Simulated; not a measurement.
# F6CoNb, LDA +U with spin-orbit coupling: a self-consistent calculation at fixed positions

Program: an electronic-structure code (development build), plane waves with its own PAW datasets. The cell is a known structure type with other elements put in, then strained and with its atoms displaced. It was generated, and needn't be a real material.

## Input

Lengths are in Å, energies in eV and positions fractional. Keys for the starting density, mixing and convergence are left out.

```yaml
crystal:
  lattice:
    - [2.793038, 4.884215, 0.024363]
    - [-2.684542, 4.821575, -0.008171]
    - [-0.007726, -3.227091, 4.699584]
  atoms:
    - { symbol: F, position: [0.343513, 0.178797, 0.271659] }
    - { symbol: F, position: [0.728364, 0.382691, 0.267634] }
    - { symbol: F, position: [0.187198, 0.711934, 0.246335] }
    - { symbol: F, position: [0.614513, 0.82979, 0.729304] }
    - { symbol: F, position: [0.235664, 0.673781, 0.761962] }
    - { symbol: F, position: [0.86846, 0.253236, 0.763436] }
    - { symbol: Co, position: [0.964328, 0.064283, 0.001366], spin: 3, spin_axis: [-0.00136, -0.56607, 0.82436] }
    - { symbol: Nb, position: [0.470284, 0.476614, 0.451181], spin: -1, spin_axis: [-0.00136, -0.56607, 0.82436] }
kpoints:
  mp_grid: { grid: [4, 4, 4], shift: [0.5, 0.5, 0.0] }
magnetization:
  noncollinear: true
  spin_orbit: true
scf:
  occupations: { method: fermi_dirac }
hamiltonian:
  pseudopotentials: { kind: paw_fr }
  xc: lda
  hubbard:
    projectors: all-electron-ortho-atomic
    sites: [{ species: Co, l: d, u_eff: 1.32 }]
basis:
  ecutwfc: 420
```

## Result

- Free energy: -14269.4788 eV per cell, -1783.6848 eV per atom (its zero depends on the PAW datasets)
- Energy extrapolated to zero smearing: -14269.4234 eV per cell
- Valence electrons: 72
- k-points at the start of the run: 64
- Spin: spinor wavefunctions
- Total spin moment of the cell: about (0.5, -1.4, 1.3) μB

Electrons near each atom are the smooth valence density's integral over a sphere (radii in Å: F 0.96, Co 1.39, Nb 1.40). The spheres may overlap, only waves up to 11 Å⁻¹ are summed, and the values aren't ionic charges. The spin moments are the program's own, under a smooth weight round each atom that overlaps its neighbours', so an atom can show some of a neighbour's spin and they needn't add up to the total.

| Atom | Electrons | Spin moment (x, y, z), μB |
|---|---|---|
| F 1 | 6.80 | 0.01, -0.02, 0.02 |
| F 2 | 6.73 | 0.01, -0.04, 0.04 |
| F 3 | 6.77 | -0.01, 0.03, -0.03 |
| F 4 | 6.65 | 0.01, -0.02, 0.01 |
| F 5 | 6.64 | 0.01, -0.04, 0.03 |
| F 6 | 6.70 | 0.05, -0.13, 0.12 |
| Co 7 | 16.48 | 0.55, -1.59, 1.44 |
| Nb 8 | 12.36 | -0.08, 0.22, -0.20 |

Eigenvalues of the Hubbard occupation matrices (spin and orbital together):

- Co 7 3d: 0.06 0.10 0.54 0.95 0.97 0.98 0.98 0.99 0.99 0.99

Long-wave Fourier components of the smooth valence density, as its integral over the cell times exp(-iG·r), in electrons:

| h k l | d, Å | Re | Im |
|---|---|---|---|
| 0 0 1 | 4.705 | 4.56 | -2.57 |
| 1 1 -1 | 4.584 | 3.48 | -2.40 |
| 1 0 0 | 4.575 | 3.35 | -0.73 |
| 0 1 0 | 4.468 | 0.88 | -5.83 |
| 1 1 0 | 4.004 | 29.0 | -2.32 |
| 1 0 -1 | 3.956 | 30.3 | -0.44 |
| 0 1 -1 | 3.942 | 28.7 | -9.49 |
| 1 0 1 | 2.863 | 12.7 | 6.74 |
| 1 1 -2 | 2.849 | 11.1 | -3.63 |
| 0 1 1 | 2.815 | 9.10 | 1.18 |
| 2 1 -1 | 2.813 | 6.22 | -1.80 |
| 1 2 -1 | 2.758 | 2.00 | -7.26 |
| 1 -1 0 | 2.738 | 2.73 | 8.30 |
| 1 1 1 | 2.443 | 11.1 | -4.68 |

This state isn't known to be the ground state.
